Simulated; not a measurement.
# P7Ge7, PBE: a self-consistent calculation at fixed positions

Program: an electronic-structure code (development build), plane waves with its own PAW datasets. The cell is a slab in vacuum. It was generated, and needn't be a real material.

## Input

Lengths are in Å, energies in eV and positions fractional. Keys for the starting density, mixing and convergence are left out.

```yaml
crystal:
  lattice:
    - [5.167062, 0.0, 0.0]
    - [-0.005403, -3.791385, 0.0]
    - [0.0, 0.0, 20.540435]
  atoms:
    - { symbol: P, position: [0.769481, 0.33875, 0.042207] }
    - { symbol: P, position: [0.288236, 0.77983, 0.130678] }
    - { symbol: P, position: [0.810231, 0.197749, 0.2313] }
    - { symbol: P, position: [0.309478, 0.658277, 0.321469] }
    - { symbol: P, position: [0.821189, 0.085046, 0.418508] }
    - { symbol: P, position: [0.303869, 0.527753, 0.515841] }
    - { symbol: P, position: [0.799642, 0.010806, 0.596219] }
    - { symbol: Ge, position: [0.291814, 0.247142, 0.057585] }
    - { symbol: Ge, position: [0.799027, 0.67843, 0.154681] }
    - { symbol: Ge, position: [0.307638, 0.12991, 0.238445] }
    - { symbol: Ge, position: [0.797487, 0.583829, 0.331332] }
    - { symbol: Ge, position: [0.261808, 0.017875, 0.424636] }
    - { symbol: Ge, position: [0.802132, 0.436903, 0.519184] }
    - { symbol: Ge, position: [0.327997, 0.930134, 0.61645] }
kpoints:
  mp_grid: { grid: [4, 5, 1], shift: [0.5, 0.5, 0.0] }
magnetization:
  spin_polarized: false
scf:
  occupations: { method: fermi_dirac }
  lower_state_search: "off"
hamiltonian:
  pseudopotentials: { kind: paw }
  xc: pbe
basis:
  ecutwfc: 420
```

## Result

- Free energy: -35351.0520 eV per cell, -2525.0751 eV per atom (its zero depends on the PAW datasets)
- Energy extrapolated to zero smearing: -35350.9580 eV per cell
- Valence electrons: 133
- k-points at the start of the run: 10
- Spin: not polarised

Electrons near each atom are the smooth valence density's integral over a sphere (radii in Å: P 1.39, Ge 1.40). The spheres may overlap, only waves up to 11 Å⁻¹ are summed, and the values aren't ionic charges.

| Atom | Electrons |
|---|---|
| P 1 | 4.13 |
| P 2 | 4.58 |
| P 3 | 4.60 |
| P 4 | 4.53 |
| P 5 | 4.56 |
| P 6 | 4.44 |
| P 7 | 4.45 |
| Ge 8 | 12.84 |
| Ge 9 | 12.84 |
| Ge 10 | 12.84 |
| Ge 11 | 12.81 |
| Ge 12 | 12.85 |
| Ge 13 | 13.00 |
| Ge 14 | 12.58 |

Long-wave Fourier components of the smooth valence density, as its integral over the cell times exp(-iG·r), in electrons:

| h k l | d, Å | Re | Im |
|---|---|---|---|
| 0 0 1 | 20.540 | -28.0 | -50.9 |
| 0 0 2 | 10.270 | 12.0 | -23.1 |
| 0 0 3 | 6.847 | -3.72 | 1.40 |
| 1 0 0 | 5.167 | -1.77 | -7.65 |
| 0 0 4 | 5.135 | -6.62 | -12.7 |
| 1 0 1 | 5.011 | 0.82 | -6.35 |
| 1 0 -1 | 5.011 | -5.24 | 0.54 |
| 1 0 2 | 4.616 | -3.65 | 2.84 |
| 1 0 -2 | 4.616 | 6.19 | -8.90 |
| 1 0 3 | 4.124 | -11.3 | -16.4 |
| 1 0 -3 | 4.124 | -1.25 | -8.76 |
| 0 0 5 | 4.108 | 6.33 | -8.73 |
| 0 1 0 | 3.791 | 4.91 | -5.26 |
| 0 1 1 | 3.728 | -7.87 | -1.18 |

This state isn't known to be the ground state.
